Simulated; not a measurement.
# Cs4Sn2Ag4, r2SCAN: a self-consistent calculation at fixed positions

Program: an electronic-structure code (development build), plane waves with its own PAW datasets. The cell is a known structure type with other elements put in, at an estimated volume. It was generated, and needn't be a real material.

## Input

Lengths are in Å, energies in eV and positions fractional. Keys for the starting density, mixing and convergence are left out.

```yaml
crystal:
  lattice:
    - [0.0, 0.0, 6.936872]
    - [7.311501, -3.857531, 3.468436]
    - [7.311501, 3.857531, -3.468436]
  atoms:
    - { symbol: Cs, position: [0.34, 0.0129, 0.6929] }
    - { symbol: Cs, position: [0.66, 0.9871, 0.3071] }
    - { symbol: Cs, position: [0.16, 0.6929, 0.0129] }
    - { symbol: Cs, position: [0.84, 0.3071, 0.9871] }
    - { symbol: Sn, position: [0.25, 0.5, 0.5] }
    - { symbol: Sn, position: [0.75, 0.5, 0.5] }
    - { symbol: Ag, position: [0.3252, 0.773, 0.4234] }
    - { symbol: Ag, position: [0.6748, 0.227, 0.5766] }
    - { symbol: Ag, position: [0.1748, 0.4234, 0.773] }
    - { symbol: Ag, position: [0.8252, 0.5766, 0.227] }
kpoints:
  mp_grid: { grid: [4, 3, 3], shift: [0.5, 0.0, 0.0] }
magnetization:
  spin_polarized: false
scf:
  occupations: { method: fermi_dirac }
  lower_state_search: "off"
hamiltonian:
  pseudopotentials: { kind: paw }
  xc: r2scan
basis:
  ecutwfc: 500
```

## Result

- Free energy: -65235.2450 eV per cell, -6523.5245 eV per atom (its zero depends on the PAW datasets)
- Energy extrapolated to zero smearing: -65235.1451 eV per cell
- Valence electrons: 140
- k-points at the start of the run: 12
- Spin: not polarised

Electrons near each atom are the smooth valence density's integral over a sphere (radii in Å: Cs 1.40, Sn 1.40, Ag 1.40). The spheres may overlap, only waves up to 11 Å⁻¹ are summed, and the values aren't ionic charges.

| Atom | Electrons |
|---|---|
| Cs 1 | 6.69 |
| Cs 2 | 6.69 |
| Cs 3 | 6.69 |
| Cs 4 | 6.69 |
| Sn 5 | 12.40 |
| Sn 6 | 12.40 |
| Ag 7 | 18.14 |
| Ag 8 | 18.14 |
| Ag 9 | 18.14 |
| Ag 10 | 18.14 |

Long-wave Fourier components of the smooth valence density, as its integral over the cell times exp(-iG·r), in electrons:

| h k l | d, Å | Re | Im |
|---|---|---|---|
| 0 1 1 | 7.311 | 40.7 | 0.00 |
| 0 0 1 | 6.824 | -41.8 | 0.00 |
| 0 1 0 | 6.824 | -41.8 | 0.00 |
| 1 0 -2 | 4.215 | -35.5 | 0.00 |
| 1 1 1 | 4.215 | -35.5 | 0.00 |
| 1 2 0 | 4.215 | 35.5 | 0.00 |
| 1 -1 -1 | 4.215 | 35.5 | 0.00 |
| 0 1 2 | 4.121 | -22.3 | 0.00 |
| 0 2 1 | 4.121 | -22.3 | 0.00 |
| 0 1 -1 | 3.857 | -22.7 | 0.00 |
| 0 2 2 | 3.656 | -40.2 | 0.00 |
| 2 1 -1 | 3.468 | 52.2 | 0.00 |
| 0 0 2 | 3.412 | 8.87 | 0.00 |
| 0 2 0 | 3.412 | 8.87 | 0.00 |

This state isn't known to be the ground state.
